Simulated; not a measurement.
# Ce2P2, r2SCAN: a self-consistent calculation at fixed positions

Program: an electronic-structure code (development build), plane waves with its own PAW datasets. The cell is disordered. It was generated, and needn't be a real material.

## Input

Lengths are in Å, energies in eV and positions fractional. Keys for the starting density, mixing and convergence are left out.

```yaml
crystal:
  lattice:
    - [4.8064, 0.648675, 0.186242]
    - [-0.315299, 4.643735, 0.070531]
    - [0.139456, 0.299699, 4.982943]
  atoms:
    - { symbol: Ce, position: [0.106122, 0.192237, 0.667443] }
    - { symbol: Ce, position: [0.594538, 0.00463, 0.15847] }
    - { symbol: P, position: [0.509026, 0.682241, 0.686756] }
    - { symbol: P, position: [0.015188, 0.51529, 0.151804] }
kpoints:
  mp_grid: { grid: [4, 4, 4], shift: [0.0, 0.0, 0.0] }
magnetization:
  spin_polarized: false
scf:
  occupations: { method: fermi_dirac, width: 0.019 }
  lower_state_search: standard
hamiltonian:
  pseudopotentials: { kind: paw }
  xc: r2scan
basis:
  ecutwfc: 500
```

## Result

- Free energy: -14700.4621 eV per cell, -3675.1155 eV per atom (its zero depends on the PAW datasets)
- Energy extrapolated to zero smearing: -14700.4539 eV per cell
- Valence electrons: 34
- k-points at the start of the run: 36
- Spin: not polarised

Electrons near each atom are the smooth valence density's integral over a sphere (radii in Å: Ce 1.40, P 1.39). The spheres may overlap, only waves up to 11 Å⁻¹ are summed, and the values aren't ionic charges.

| Atom | Electrons |
|---|---|
| Ce 1 | 9.29 |
| Ce 2 | 9.28 |
| P 3 | 4.36 |
| P 4 | 4.36 |

Long-wave Fourier components of the smooth valence density, as the integral over the cell of the density times exp(-iG·r), in electrons:

| h k l | d, Å | Re | Im |
|---|---|---|---|
| 0 0 1 | 4.968 | 1.07 | 0.62 |
| 1 0 0 | 4.831 | -0.35 | -0.62 |
| 0 1 0 | 4.634 | 5.55 | -3.92 |
| 1 0 1 | 3.590 | 3.18 | 7.12 |
| 0 1 1 | 3.511 | 3.69 | -0.14 |
| 1 1 0 | 3.452 | -7.82 | -3.95 |
| 1 0 -1 | 3.349 | -7.40 | -0.24 |
| 0 1 -1 | 3.279 | -1.37 | 3.38 |
| 1 -1 0 | 3.245 | -1.14 | 7.35 |
| 1 1 1 | 2.979 | 5.20 | 8.28 |
| 1 -1 -1 | 2.719 | -3.24 | -7.45 |
| 1 -1 1 | 2.716 | -5.44 | 6.84 |
| 1 1 -1 | 2.710 | -8.41 | 0.47 |
| 0 0 2 | 2.484 | -3.81 | -7.03 |

This state isn't known to be the ground state. Spin polarisation was switched off, and a magnetic state may lie much lower.
